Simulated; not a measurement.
# Si4Gd4Co2, r2SCAN: a self-consistent calculation at fixed positions

Program: an electronic-structure code (development build), plane waves with its own PAW datasets. The cell matches entry 1532881 of the Crystallography Open Database, at 1.017 times its volume per atom.

## Input

Lengths are in Å, energies in eV and positions fractional. Keys for the starting density, mixing and convergence are left out.

```yaml
crystal:
  lattice:
    - [5.31038072, 2.09277574, 0.0]
    - [5.31038072, -2.09277574, 0.0]
    - [4.92853212, 0.0, -8.85482479]
  atoms:
    - { symbol: Si, position: [0.3495, 0.3495, 0.5651] }
    - { symbol: Si, position: [0.6505, 0.6505, 0.4349] }
    - { symbol: Gd, position: [0.18848, 0.18848, 0.89491] }
    - { symbol: Gd, position: [0.81152, 0.81152, 0.10509] }
    - { symbol: Gd, position: [0.99928, 0.99928, 0.67342] }
    - { symbol: Gd, position: [0.00072, 0.00072, 0.32658] }
    - { symbol: Co, position: [0.2726, 0.2726, 0.377] }
    - { symbol: Co, position: [0.7274, 0.7274, 0.623] }
    - { symbol: Si, position: [0.497, 0.497, 0.8753] }
    - { symbol: Si, position: [0.503, 0.503, 0.1247] }
kpoints:
  mp_grid: { grid: [5, 5, 2], shift: [0.0, 0.0, 0.5] }
magnetization:
  spin_polarized: true
scf:
  occupations: { method: fermi_dirac }
hamiltonian:
  pseudopotentials: { kind: paw }
  xc: r2scan
basis:
  ecutwfc: 500
```

## Result

- Free energy: -50211.5376 eV per cell, -5021.1538 eV per atom (its zero depends on the PAW datasets)
- Energy extrapolated to zero smearing: -50211.4435 eV per cell
- Valence electrons: 122
- k-points at the start of the run: 15
- Spin: collinear
- Total spin moment of the cell: about 27.7 μB

Electrons near each atom are the smooth valence density's integral over a sphere (radii in Å: Si 1.40, Gd 1.40, Co 1.39). The spheres may overlap, only waves up to 11 Å⁻¹ are summed, and the values aren't ionic charges. The spin moments are the program's own, from other spheres that don't overlap.

| Atom | Electrons | Spin moment, μB |
|---|---|---|
| Si 1 | 3.53 | -0.02 |
| Si 2 | 3.53 | -0.02 |
| Gd 3 | 15.74 | 7.24 |
| Gd 4 | 15.74 | 7.24 |
| Gd 5 | 15.77 | 7.12 |
| Gd 6 | 15.77 | 7.12 |
| Co 7 | 16.77 | -1.25 |
| Co 8 | 16.77 | -1.25 |
| Si 9 | 3.46 | -0.08 |
| Si 10 | 3.46 | -0.08 |

Long-wave Fourier components of the smooth valence density, as its integral over the cell times exp(-iG·r), in electrons:

| h k l | d, Å | Re | Im |
|---|---|---|---|
| 0 0 1 | 8.855 | -14.0 | 0.00 |
| 1 1 1 | 5.305 | 12.6 | 0.00 |
| 1 1 0 | 4.640 | -17.3 | 0.00 |
| 1 1 2 | 4.467 | -8.66 | 0.00 |
| 0 0 2 | 4.427 | -4.94 | 0.00 |
| 1 0 0 | 3.815 | 24.4 | 0.00 |
| 0 1 0 | 3.815 | 24.4 | 0.00 |
| 1 0 1 | 3.790 | -6.03 | 0.00 |
| 0 1 1 | 3.790 | -6.03 | 0.00 |
| 1 1 -1 | 3.474 | -16.0 | 0.00 |
| 1 1 3 | 3.329 | 26.9 | 0.00 |
| 1 0 -1 | 3.274 | 3.18 | 0.00 |
| 0 1 -1 | 3.274 | 3.18 | 0.00 |
| 1 0 2 | 3.227 | 32.6 | 0.00 |

This state isn't known to be the ground state.
